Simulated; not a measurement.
# Sb3Ti2Cu, a composed functional: a self-consistent calculation at fixed positions

Program: an electronic-structure code (development build), plane waves with its own PAW datasets. The cell is disordered. It was generated, and needn't be a real material.

## Input

Lengths are in Å, energies in eV and positions fractional. Keys for the starting density, mixing and convergence are left out.

```yaml
crystal:
  lattice:
    - [5.211042, -0.773681, 0.610855]
    - [-1.524164, 5.416919, 0.08207]
    - [0.979767, 0.486621, 5.664872]
  atoms:
    - { symbol: Sb, position: [0.101985, 0.435139, 0.586678] }
    - { symbol: Sb, position: [0.348275, 0.75807, 0.020291] }
    - { symbol: Ti, position: [0.660379, 0.932886, 0.391858] }
    - { symbol: Ti, position: [0.971735, 0.876374, 0.770642] }
    - { symbol: Sb, position: [0.492848, 0.334439, 0.819294] }
    - { symbol: Cu, position: [0.738647, 0.470507, 0.229399] }
kpoints:
  mp_grid: { grid: [4, 4, 4], shift: [0.0, 0.5, 0.5] }
magnetization:
  spin_polarized: false
scf:
  occupations: { method: fermi_dirac, width: 0.1082 }
  lower_state_search: "off"
hamiltonian:
  pseudopotentials: { kind: paw }
  xc: { exchange: { rpbe: 0.35, pbe: 0.65 }, correlation: vwn5 }
basis:
  ecutwfc: 420
```

## Result

- Free energy: -31344.6344 eV per cell, -5224.1057 eV per atom (its zero depends on the PAW datasets)
- Energy extrapolated to zero smearing: -31344.4801 eV per cell
- Valence electrons: 88
- k-points at the start of the run: 32
- Spin: not polarised

Electrons near each atom are the smooth valence density's integral over a sphere (radii in Å: Sb 1.40, Ti 1.40, Cu 1.40). The spheres may overlap, only waves up to 11 Å⁻¹ are summed, and the values aren't ionic charges.

| Atom | Electrons |
|---|---|
| Sb 1 | 13.15 |
| Sb 2 | 13.11 |
| Ti 3 | 10.51 |
| Ti 4 | 10.66 |
| Sb 5 | 13.14 |
| Cu 6 | 18.27 |

Long-wave Fourier components of the smooth valence density, as its integral over the cell times exp(-iG·r), in electrons:

| h k l | d, Å | Re | Im |
|---|---|---|---|
| 0 0 1 | 5.469 | 2.69 | 2.57 |
| 0 1 0 | 5.063 | -17.6 | 4.61 |
| 1 0 0 | 4.603 | -6.00 | 9.41 |
| 1 -1 0 | 4.521 | -4.72 | -6.15 |
| 1 0 1 | 4.240 | 8.19 | 1.28 |
| 0 1 1 | 4.099 | 4.66 | 15.1 |
| 1 -1 1 | 3.772 | -2.03 | -1.99 |
| 0 1 -1 | 3.422 | -5.38 | 0.42 |
| 1 -1 -1 | 3.254 | 1.94 | -25.8 |
| 1 0 -1 | 3.076 | -30.8 | -12.7 |
| 1 1 1 | 2.899 | -4.57 | -5.24 |
| 1 1 0 | 2.845 | 4.07 | -0.05 |
| 1 -2 0 | 2.788 | 16.2 | 19.7 |
| 1 0 2 | 2.764 | -10.5 | -34.6 |

This state isn't known to be the ground state.
